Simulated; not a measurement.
# TbRu2Si2, PBE +U: a self-consistent calculation at fixed positions

Program: an electronic-structure code (development build), plane waves with its own PAW datasets. The cell is a known structure type with other elements put in, at an estimated volume. It was generated, and needn't be a real material.

## Input

Lengths are in Å, energies in eV and positions fractional. Keys for the starting density, mixing and convergence are left out.

```yaml
crystal:
  lattice:
    - [0.0, 4.07871632, 0.0]
    - [4.07871632, 0.0, 0.0]
    - [2.03935816, 2.03935816, -5.03513944]
  atoms:
    - { symbol: Tb, position: [0.0, 0.0, 0.0], spin: -0.72 }
    - { symbol: Ru, position: [0.75, 0.25, 0.5], spin: 0.24 }
    - { symbol: Ru, position: [0.25, 0.75, 0.5], spin: 0.24 }
    - { symbol: Si, position: [0.38, 0.38, 0.24] }
    - { symbol: Si, position: [0.62, 0.62, 0.76] }
kpoints:
  mp_grid: { grid: [5, 5, 4], shift: [0.5, 0.5, 0.0] }
magnetization:
  spin_polarized: true
  magnetic_field: 11.88
scf:
  occupations: { method: cold, width: 0.02 }
hamiltonian:
  pseudopotentials: { kind: paw }
  xc: pbe
  hubbard:
    projectors: all-electron-ortho-atomic
    sites: [{ species: Ru, l: d, u_eff: 3.05 }]
basis:
  ecutwfc: 420
```

## Result

- Free energy: -22971.2597 eV per cell, -4594.2519 eV per atom (its zero depends on the PAW datasets)
- Energy extrapolated to zero smearing: -22971.2597 eV per cell
- Valence electrons: 59
- k-points at the start of the run: 33
- Spin: collinear
- Total spin moment of the cell: about 5.9 μB

Electrons near each atom are the smooth valence density's integral over a sphere (radii in Å: Tb 1.40, Ru 1.40, Si 1.40). The spheres may overlap, only waves up to 11 Å⁻¹ are summed, and the values aren't ionic charges. The spin moments are the program's own, from other spheres that don't overlap.

| Atom | Electrons | Spin moment, μB |
|---|---|---|
| Tb 1 | 16.69 | 5.89 |
| Ru 2 | 15.45 | 0.01 |
| Ru 3 | 15.45 | 0.01 |
| Si 4 | 3.88 | -0.01 |
| Si 5 | 3.88 | -0.01 |

Long-wave Fourier components of the smooth valence density, as its integral over the cell times exp(-iG·r), in electrons:

| h k l | d, Å | Re | Im |
|---|---|---|---|
| 0 0 1 | 5.035 | -10.9 | 0.00 |
| 0 1 0 | 3.780 | 10.8 | 0.00 |
| 0 1 1 | 3.780 | 10.8 | 0.00 |
| 1 0 0 | 3.780 | 10.8 | 0.00 |
| 1 0 1 | 3.780 | 10.8 | 0.00 |
| 1 1 1 | 2.884 | -5.67 | 0.00 |
| 1 -1 0 | 2.884 | -5.68 | 0.00 |
| 0 1 2 | 2.592 | 11.0 | 0.00 |
| 0 1 -1 | 2.592 | 11.0 | 0.00 |
| 1 0 2 | 2.592 | 11.0 | 0.00 |
| 1 0 -1 | 2.592 | 11.0 | 0.00 |
| 0 0 2 | 2.518 | 24.7 | 0.00 |
| 1 1 0 | 2.503 | 25.8 | 0.00 |
| 1 1 2 | 2.503 | 25.8 | 0.00 |

This state isn't known to be the ground state. An open f shell has many self-consistent states, and a run often ends in a higher one.
